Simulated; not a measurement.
# Bi, r2SCAN with spin-orbit coupling: a self-consistent calculation at fixed positions

Program: an electronic-structure code (development build), plane waves with its own PAW datasets. The cell is a known structure type with other elements put in, then strained and with its atoms displaced. It was generated, and needn't be a real material.

## Input

Lengths are in Å, energies in eV and positions fractional. Keys for the starting density, mixing and convergence are left out.

```yaml
crystal:
  lattice:
    - [-0.004507, 2.567563, 2.590993]
    - [2.612068, -0.020299, 2.606786]
    - [2.618934, 2.590221, -0.027164]
  atoms:
    - { symbol: Bi, position: [0.053504, 0.991919, 0.936893] }
kpoints:
  mp_grid: { grid: [6, 6, 6], shift: [0.0, 0.0, 0.0] }
magnetization:
  noncollinear: true
  spin_orbit: true
scf:
  occupations: { method: fermi_dirac }
hamiltonian:
  pseudopotentials: { kind: paw_fr }
  xc: r2scan
basis:
  ecutwfc: 500
```

## Result

- Free energy: -12377.1192 eV per cell, -12377.1192 eV per atom (its zero depends on the PAW datasets)
- Energy extrapolated to zero smearing: -12377.1072 eV per cell
- Valence electrons: 15
- k-points at the start of the run: 112
- Spin: spinor wavefunctions, with every site's spin moment under 0.01 μB

Electrons near each atom are the smooth valence density's integral over a sphere (radii in Å: Bi 1.40). The spheres may overlap, only waves up to 11 Å⁻¹ are summed, and the values aren't ionic charges.

| Atom | Electrons |
|---|---|
| Bi 1 | 12.73 |

Long-wave Fourier components of the smooth valence density, as its integral over the cell times exp(-iG·r), in electrons:

| h k l | d, Å | Re | Im |
|---|---|---|---|
| 0 0 1 | 3.031 | 7.34 | 3.07 |
| 0 1 0 | 3.021 | 7.92 | 0.40 |
| 1 0 0 | 2.996 | 7.42 | -2.59 |
| 1 1 1 | 2.989 | 7.80 | 0.87 |
| 0 1 1 | 2.618 | 6.03 | 2.89 |
| 1 1 0 | 2.612 | 6.40 | -1.88 |
| 1 0 1 | 2.589 | 6.58 | 0.40 |
| 0 1 -1 | 1.854 | 3.56 | -1.28 |
| 1 0 -1 | 1.853 | 2.81 | -2.53 |
| 1 2 1 | 1.845 | 3.70 | 0.60 |
| 1 1 2 | 1.841 | 3.26 | 1.81 |
| 1 -1 0 | 1.840 | 3.45 | -1.41 |
| 2 1 1 | 1.824 | 3.56 | -0.82 |
| 1 1 -1 | 1.583 | 1.99 | -1.62 |

This state isn't known to be the ground state.
